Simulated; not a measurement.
# SmHg, PBE0: a self-consistent calculation at fixed positions

Program: an electronic-structure code (development build), plane waves with its own PAW datasets. The cell is a known structure type with other elements put in, at an estimated volume. It was generated, and needn't be a real material.

## Input

Lengths are in Å, energies in eV and positions fractional. Keys for the starting density, mixing and convergence are left out.

```yaml
crystal:
  lattice:
    - [3.72025462, 0.0, 0.0]
    - [0.0, 3.72025462, 0.0]
    - [0.0, 0.0, 3.72025462]
  atoms:
    - { symbol: Sm, position: [0.5, 0.5, 0.5], spin: 5.0 }
    - { symbol: Hg, position: [0.0, 0.0, 0.0] }
kpoints:
  mp_grid: { grid: [5, 5, 5], shift: [0, 0, 0] }
magnetization:
  spin_polarized: true
scf:
  occupations: { method: cold, width: 0.0396 }
hamiltonian:
  pseudopotentials: { kind: paw }
  xc: pbe0
basis:
  ecutwfc: 420
```

## Result

- Free energy: -22059.8226 eV per cell, -11029.9113 eV per atom (its zero depends on the PAW datasets)
- Energy extrapolated to zero smearing: -22059.8225 eV per cell
- Valence electrons: 36
- k-points at the start of the run: 10
- Spin: collinear
- Total spin moment of the cell: about 5.9 μB

Electrons near each atom are the smooth valence density's integral over a sphere (radii in Å: Sm 1.40, Hg 1.40). The spheres may overlap, only waves up to 11 Å⁻¹ are summed, and the values aren't ionic charges. The spin moments are the program's own, from other spheres that don't overlap.

| Atom | Electrons | Spin moment, μB |
|---|---|---|
| Sm 1 | 13.85 | 5.84 |
| Hg 2 | 18.71 | -0.01 |

Long-wave Fourier components of the smooth valence density, as its integral over the cell times exp(-iG·r), in electrons:

| h k l | d, Å | Re | Im |
|---|---|---|---|
| 0 0 1 | 3.720 | 4.12 | 0.00 |
| 0 1 0 | 3.720 | 4.10 | 0.00 |
| 1 0 0 | 3.720 | 4.10 | 0.00 |
| 0 1 1 | 2.631 | 18.7 | 0.00 |
| 0 1 -1 | 2.631 | 18.7 | 0.00 |
| 1 0 1 | 2.631 | 18.7 | 0.00 |
| 1 0 -1 | 2.631 | 18.7 | 0.00 |
| 1 1 0 | 2.631 | 18.7 | 0.00 |
| 1 -1 0 | 2.631 | 18.7 | 0.00 |
| 1 1 1 | 2.148 | 2.55 | 0.00 |
| 1 1 -1 | 2.148 | 2.55 | 0.00 |
| 1 -1 1 | 2.148 | 2.55 | 0.00 |
| 1 -1 -1 | 2.148 | 2.55 | 0.00 |
| 0 0 2 | 1.860 | 11.5 | 0.00 |

This state isn't known to be the ground state. A hybrid can settle in a wrong state on a partly filled d or f shell, so these values are doubtful.
